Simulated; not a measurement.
# HoRh3B, r2SCAN: a self-consistent calculation at fixed positions

Program: an electronic-structure code (development build), plane waves with its own PAW datasets. The cell is strained, with displaced atoms. It was generated, and needn't be a real material.

## Input

Lengths are in Å, energies in eV and positions fractional. Keys for the starting density, mixing and convergence are left out.

```yaml
crystal:
  lattice:
    - [4.156382, 0.014001, -0.015094]
    - [0.014001, 4.175055, 0.028746]
    - [-0.015094, 0.028746, 4.170733]
  atoms:
    - { symbol: Ho, position: [0.000116, 0.994965, 0.980713] }
    - { symbol: Rh, position: [0.998318, 0.503491, 0.512953] }
    - { symbol: Rh, position: [0.514756, 0.996108, 0.509908] }
    - { symbol: Rh, position: [0.505324, 0.496922, 0.002688] }
    - { symbol: B, position: [0.486183, 0.49328, 0.496137] }
kpoints:
  mp_grid: { grid: [4, 4, 4], shift: [0.0, 0.0, 0.0] }
magnetization:
  spin_polarized: false
scf:
  occupations: { method: fermi_dirac }
  lower_state_search: standard
hamiltonian:
  pseudopotentials: { kind: paw }
  xc: r2scan
basis:
  ecutwfc: 500
```

## Result

- Free energy: -30733.9061 eV per cell, -6146.7812 eV per atom (its zero depends on the PAW datasets)
- Energy extrapolated to zero smearing: -30733.6884 eV per cell
- Valence electrons: 75
- k-points at the start of the run: 36
- Spin: not polarised

Electrons near each atom are the smooth valence density's integral over a sphere (radii in Å: Ho 1.40, Rh 1.40, B 1.15). The spheres may overlap, only waves up to 11 Å⁻¹ are summed, and the values aren't ionic charges.

| Atom | Electrons |
|---|---|
| Ho 1 | 19.02 |
| Rh 2 | 16.53 |
| Rh 3 | 16.52 |
| Rh 4 | 16.52 |
| B 5 | 3.47 |

Long-wave Fourier components of the smooth valence density, as its integral over the cell times exp(-iG·r), in electrons:

| h k l | d, Å | Re | Im |
|---|---|---|---|
| 0 1 0 | 4.175 | 1.02 | 0.79 |
| 0 0 1 | 4.170 | 0.98 | 3.61 |
| 1 0 0 | 4.156 | 1.10 | 1.63 |
| 0 1 1 | 2.971 | 3.87 | 1.43 |
| 1 1 0 | 2.955 | 4.07 | 1.30 |
| 1 0 -1 | 2.955 | 4.01 | -2.67 |
| 1 -1 0 | 2.935 | 4.10 | -0.02 |
| 1 0 1 | 2.933 | 3.86 | 1.43 |
| 0 1 -1 | 2.930 | 4.02 | -1.84 |
| 1 -1 -1 | 2.417 | 36.1 | -1.56 |
| 1 1 1 | 2.417 | 36.1 | -0.62 |
| 1 1 -1 | 2.406 | 36.1 | -0.54 |
| 1 -1 1 | 2.384 | 35.6 | -1.60 |
| 0 2 0 | 2.087 | 31.6 | 0.98 |

This state isn't known to be the ground state.
